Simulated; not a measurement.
# Ca4C2S2, a composed functional: a self-consistent calculation at fixed positions

Program: an electronic-structure code (development build), plane waves with its own PAW datasets. The cell is a known structure type with other elements put in, then strained and with its atoms displaced. It was generated, and needn't be a real material.

## Input

Lengths are in Å, energies in eV and positions fractional. Keys for the starting density, mixing and convergence are left out.

```yaml
crystal:
  lattice:
    - [1.854134, 3.221914, -0.038592]
    - [-1.802853, 3.192307, -0.015532]
    - [-0.082232, -0.11143, 13.157926]
  atoms:
    - { symbol: Ca, position: [0.339056, 0.334587, 0.097217] }
    - { symbol: Ca, position: [0.668314, 0.676583, 0.603234] }
    - { symbol: Ca, position: [0.316479, 0.370198, 0.400761] }
    - { symbol: Ca, position: [0.681421, 0.638898, 0.903257] }
    - { symbol: C, position: [0.02418, 0.007036, 0.003198] }
    - { symbol: C, position: [0.987232, 0.999599, 0.504419] }
    - { symbol: S, position: [0.665693, 0.676014, 0.2374] }
    - { symbol: S, position: [0.296942, 0.369892, 0.752321] }
kpoints:
  mp_grid: { grid: [6, 6, 2], shift: [0.0, 0.5, 0.5] }
magnetization:
  spin_polarized: false
scf:
  occupations: { method: gaussian, width: 0.0112 }
  lower_state_search: "off"
hamiltonian:
  pseudopotentials: { kind: paw }
  xc:
    exchange: { pbe: { weight: 1.0, kappa: 0.767, mu: 0.114 } }
    correlation: { pbe: { weight: 1.0, beta: 0.0753 } }
basis:
  ecutwfc: 420
```

## Result

- Free energy: -9394.6780 eV per cell, -1174.3348 eV per atom (its zero depends on the PAW datasets)
- Energy extrapolated to zero smearing: -9394.6777 eV per cell
- Valence electrons: 60
- k-points at the start of the run: 36
- Spin: not polarised

Electrons near each atom are the smooth valence density's integral over a sphere (radii in Å: Ca 1.40, C 1.06, S 1.32). The spheres may overlap, only waves up to 11 Å⁻¹ are summed, and the values aren't ionic charges.

| Atom | Electrons |
|---|---|
| Ca 1 | 8.70 |
| Ca 2 | 8.62 |
| Ca 3 | 8.56 |
| Ca 4 | 8.63 |
| C 5 | 3.45 |
| C 6 | 3.43 |
| S 7 | 5.21 |
| S 8 | 5.22 |

Long-wave Fourier components of the smooth valence density, as its integral over the cell times exp(-iG·r), in electrons:

| h k l | d, Å | Re | Im |
|---|---|---|---|
| 0 0 1 | 13.156 | 0.85 | 0.22 |
| 0 0 2 | 6.578 | 8.00 | -1.21 |
| 0 0 3 | 4.385 | -0.08 | -0.21 |
| 0 0 4 | 3.289 | -8.02 | 0.84 |
| 1 1 0 | 3.207 | -8.94 | 0.26 |
| 1 0 0 | 3.198 | -8.20 | -0.36 |
| 0 1 0 | 3.155 | -11.6 | 0.79 |
| 1 1 -1 | 3.127 | -7.24 | -1.06 |
| 1 0 -1 | 3.122 | 6.43 | -0.54 |
| 1 1 1 | 3.103 | 7.21 | -1.86 |
| 1 0 1 | 3.094 | -7.43 | 0.78 |
| 0 1 1 | 3.070 | -6.84 | -1.47 |
| 0 1 -1 | 3.066 | 6.17 | -0.80 |
| 1 1 -2 | 2.901 | 4.14 | -1.12 |

This state isn't known to be the ground state.
